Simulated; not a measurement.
# Gd2H4, PBE: a self-consistent calculation at fixed positions

Program: an electronic-structure code (development build), plane waves with its own PAW datasets. The cell is strained, with displaced atoms. It was generated, and needn't be a real material.

## Input

Lengths are in Å, energies in eV and positions fractional. Keys for the starting density, mixing and convergence are left out.

```yaml
crystal:
  lattice:
    - [-2.751885, 5.456797, 2.720096]
    - [2.72681, -0.013375, 2.721769]
    - [2.727233, 2.722972, -0.013798]
  atoms:
    - { symbol: Gd, position: [0.005165, 0.014783, 0.990485] }
    - { symbol: Gd, position: [0.498092, 0.481433, 0.998404] }
    - { symbol: H, position: [0.122048, 0.374952, 0.265718] }
    - { symbol: H, position: [0.612834, 0.869333, 0.26182] }
    - { symbol: H, position: [0.375248, 0.117642, 0.764547] }
    - { symbol: H, position: [0.879225, 0.620209, 0.756654] }
kpoints:
  mp_grid: { grid: [3, 6, 6], shift: [0.0, 0.5, 0.0] }
magnetization:
  spin_polarized: false
scf:
  occupations: { method: fermi_dirac }
  lower_state_search: "off"
hamiltonian:
  pseudopotentials: { kind: paw }
  xc: pbe
basis:
  ecutwfc: 420
```

## Result

- Free energy: -18717.6183 eV per cell, -3119.6030 eV per atom (its zero depends on the PAW datasets)
- Energy extrapolated to zero smearing: -18716.8197 eV per cell
- Valence electrons: 40
- k-points at the start of the run: 54
- Spin: not polarised

Electrons near each atom are the smooth valence density's integral over a sphere (radii in Å: Gd 1.40, H 0.66). The spheres may overlap, only waves up to 11 Å⁻¹ are summed, and the values aren't ionic charges.

| Atom | Electrons |
|---|---|
| Gd 1 | 15.79 |
| Gd 2 | 15.79 |
| H 3 | 0.67 |
| H 4 | 0.66 |
| H 5 | 0.67 |
| H 6 | 0.66 |

Long-wave Fourier components of the smooth valence density, as the integral over the cell of the density times exp(-iG·r), in electrons:

| h k l | d, Å | Re | Im |
|---|---|---|---|
| 1 0 0 | 6.313 | -0.03 | -0.76 |
| 1 0 1 | 3.294 | -0.06 | 0.10 |
| 0 1 0 | 3.293 | 0.02 | -2.34 |
| 0 1 1 | 3.285 | 0.14 | -1.80 |
| 0 0 1 | 3.159 | 21.9 | 0.76 |
| 1 -1 0 | 3.158 | 21.7 | -0.48 |
| 2 0 0 | 3.156 | 22.1 | -0.44 |
| 1 1 1 | 3.137 | 21.7 | 0.79 |
| 1 -1 -1 | 2.733 | 16.5 | -1.31 |
| 2 0 1 | 2.729 | 16.5 | 0.41 |
| 1 1 0 | 2.728 | 16.4 | -0.10 |
| 1 0 -1 | 2.512 | -0.05 | -0.89 |
| 2 -1 0 | 2.512 | 0.06 | 1.02 |
| 2 1 1 | 2.494 | 0.13 | -2.28 |

This state isn't known to be the ground state. Spin polarisation was switched off, and a magnetic state may lie much lower.
